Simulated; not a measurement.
# P8V2, a composed functional: a self-consistent calculation at fixed positions

Program: an electronic-structure code (development build), plane waves with its own PAW datasets. The cell is a slab in vacuum. It was generated, and needn't be a real material.

## Input

Lengths are in Å, energies in eV and positions fractional. Keys for the starting density, mixing and convergence are left out.

```yaml
crystal:
  lattice:
    - [5.930021, 0.0, 0.0]
    - [0.94473, -6.074735, 0.0]
    - [0.0, 0.0, 20.89181515]
  atoms:
    - { symbol: P, position: [0.898715, 0.675594, 0.46804852] }
    - { symbol: P, position: [0.902435, 0.841286, 0.56520294] }
    - { symbol: P, position: [0.298463, 0.561976, 0.4703707] }
    - { symbol: P, position: [0.577633, 0.765053, 0.5931421] }
    - { symbol: V, position: [0.007377, 0.19589, 0.58658632] }
    - { symbol: V, position: [0.47524, 0.397278, 0.56850392] }
    - { symbol: P, position: [0.382758, 0.890181, 0.44383421] }
    - { symbol: P, position: [0.322784, 0.063913, 0.5376689] }
    - { symbol: P, position: [0.807532, 0.338474, 0.50111521] }
    - { symbol: P, position: [0.824437, 0.193188, 0.4068579] }
kpoints:
  mp_grid: { grid: [3, 3, 1], shift: [0.0, 0.5, 0.0] }
magnetization:
  spin_polarized: false
scf:
  occupations: { method: fermi_dirac }
  lower_state_search: "off"
hamiltonian:
  pseudopotentials: { kind: paw }
  xc: { exchange: r2scan, correlation: pbesol }
efield:
  axis: 3
  dipole_correction: true
  amplitude: -0.231
basis:
  ecutwfc: 500
```

## Result

- Free energy: -11927.4065 eV per cell, -1192.7407 eV per atom (its zero depends on the PAW datasets)
- Energy extrapolated to zero smearing: -11927.2372 eV per cell
- Valence electrons: 66
- k-points at the start of the run: 5
- Spin: not polarised

Electrons near each atom are the smooth valence density's integral over a sphere (radii in Å: P 1.39, V 1.40). The spheres may overlap, only waves up to 11 Å⁻¹ are summed, and the values aren't ionic charges.

| Atom | Electrons |
|---|---|
| P 1 | 4.43 |
| P 2 | 4.73 |
| P 3 | 4.53 |
| P 4 | 4.58 |
| V 5 | 12.30 |
| V 6 | 12.05 |
| P 7 | 4.39 |
| P 8 | 4.83 |
| P 9 | 4.94 |
| P 10 | 4.14 |

Long-wave Fourier components of the smooth valence density, as its integral over the cell times exp(-iG·r), in electrons:

| h k l | d, Å | Re | Im |
|---|---|---|---|
| 0 0 1 | 20.892 | -59.1 | 11.6 |
| 0 0 2 | 10.446 | 41.2 | -19.5 |
| 0 0 3 | 6.964 | -18.6 | 21.7 |
| 0 1 0 | 6.075 | -2.20 | -11.4 |
| 1 0 0 | 5.860 | 0.19 | 1.31 |
| 0 1 1 | 5.833 | 7.48 | 9.11 |
| 0 1 -1 | 5.833 | -2.34 | 10.5 |
| 1 0 1 | 5.642 | 0.79 | -1.01 |
| 1 0 -1 | 5.642 | -0.49 | -0.45 |
| 0 1 2 | 5.251 | -12.6 | -4.33 |
| 0 1 -2 | 5.251 | 5.78 | -6.86 |
| 0 0 4 | 5.223 | -1.69 | -18.2 |
| 1 0 2 | 5.111 | -2.03 | -0.08 |
| 1 0 -2 | 5.111 | -0.01 | -1.16 |

This state isn't known to be the ground state.
